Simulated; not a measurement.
# CrO2H, HSE06: a self-consistent calculation at fixed positions

Program: an electronic-structure code (development build), plane waves with its own PAW datasets. The cell matches entry 9012135 of the Crystallography Open Database, at 1.049 times its volume per atom.

## Input

Lengths are in Å, energies in eV and positions fractional. Keys for the starting density, mixing and convergence are left out.

```yaml
crystal:
  lattice:
    - [1.51332566, 0.8737157, 4.52795775]
    - [-1.51332566, 0.8737157, 4.52795775]
    - [0.0, -1.74744156, 4.52795775]
  atoms:
    - { symbol: Cr, position: [0.0, 0.0, 0.0], spin: 3.0 }
    - { symbol: O, position: [0.6075, 0.6075, 0.6075] }
    - { symbol: O, position: [0.4246, 0.4246, 0.4246] }
    - { symbol: H, position: [0.4903, 0.4903, 0.4903] }
kpoints:
  mp_grid: { grid: [4, 4, 4], shift: [0, 0, 0] }
magnetization:
  spin_polarized: true
scf:
  occupations: { method: fermi_dirac }
hamiltonian:
  pseudopotentials: { kind: paw }
  xc: hse06
basis:
  ecutwfc: 420
```

## Result

The hybrid ran on the mesh above. Its free energy and density were then corrected to a 7×7×7 mesh, by adding the change that a PBE run showed between the two meshes.

- Free energy: -4528.8885 eV per cell, -1132.2221 eV per atom (its zero depends on the PAW datasets)
- Valence electrons: 27
- k-points at the start of the run: 13
- Spin: collinear
- Total spin moment of the cell: about 3.0 μB

Electrons near each atom are the smooth valence density's integral over a sphere (radii in Å: Cr 1.40, O 0.95, H 0.66). The spheres may overlap, only waves up to 11 Å⁻¹ are summed, and the values aren't ionic charges. The spin moments are the program's own, from other spheres that don't overlap.

| Atom | Electrons | Spin moment, μB |
|---|---|---|
| Cr 1 | 13.88 | 2.43 |
| O 2 | 5.84 | 0.01 |
| O 3 | 5.98 | 0.00 |
| H 4 | 1.29 | 0.00 |

Long-wave Fourier components of the smooth valence density, as the integral over the cell of the density times exp(-iG·r), in electrons:

| h k l | d, Å | Re | Im |
|---|---|---|---|
| 1 1 1 | 4.528 | 12.1 | -0.65 |
| 0 1 0 | 2.574 | 1.11 | 0.68 |
| 1 0 0 | 2.574 | 1.11 | 0.68 |
| 0 0 1 | 2.574 | 1.11 | 0.68 |
| 0 1 1 | 2.445 | 11.5 | -0.60 |
| 1 0 1 | 2.445 | 11.5 | -0.60 |
| 1 1 0 | 2.445 | 11.5 | -0.60 |
| 2 2 2 | 2.264 | 2.19 | 4.05 |
| 1 2 1 | 2.075 | 3.31 | 1.82 |
| 2 1 1 | 2.075 | 3.31 | 1.82 |
| 1 1 2 | 2.075 | 3.31 | 1.82 |
| 1 2 2 | 1.886 | 10.7 | -2.75 |
| 2 2 1 | 1.886 | 10.7 | -2.75 |
| 2 1 2 | 1.886 | 10.7 | -2.75 |

This state isn't known to be the ground state. The atoms' spin moments are those before the correction to the finer mesh. A hybrid can settle in a wrong state on a partly filled d or f shell, so these values are doubtful.
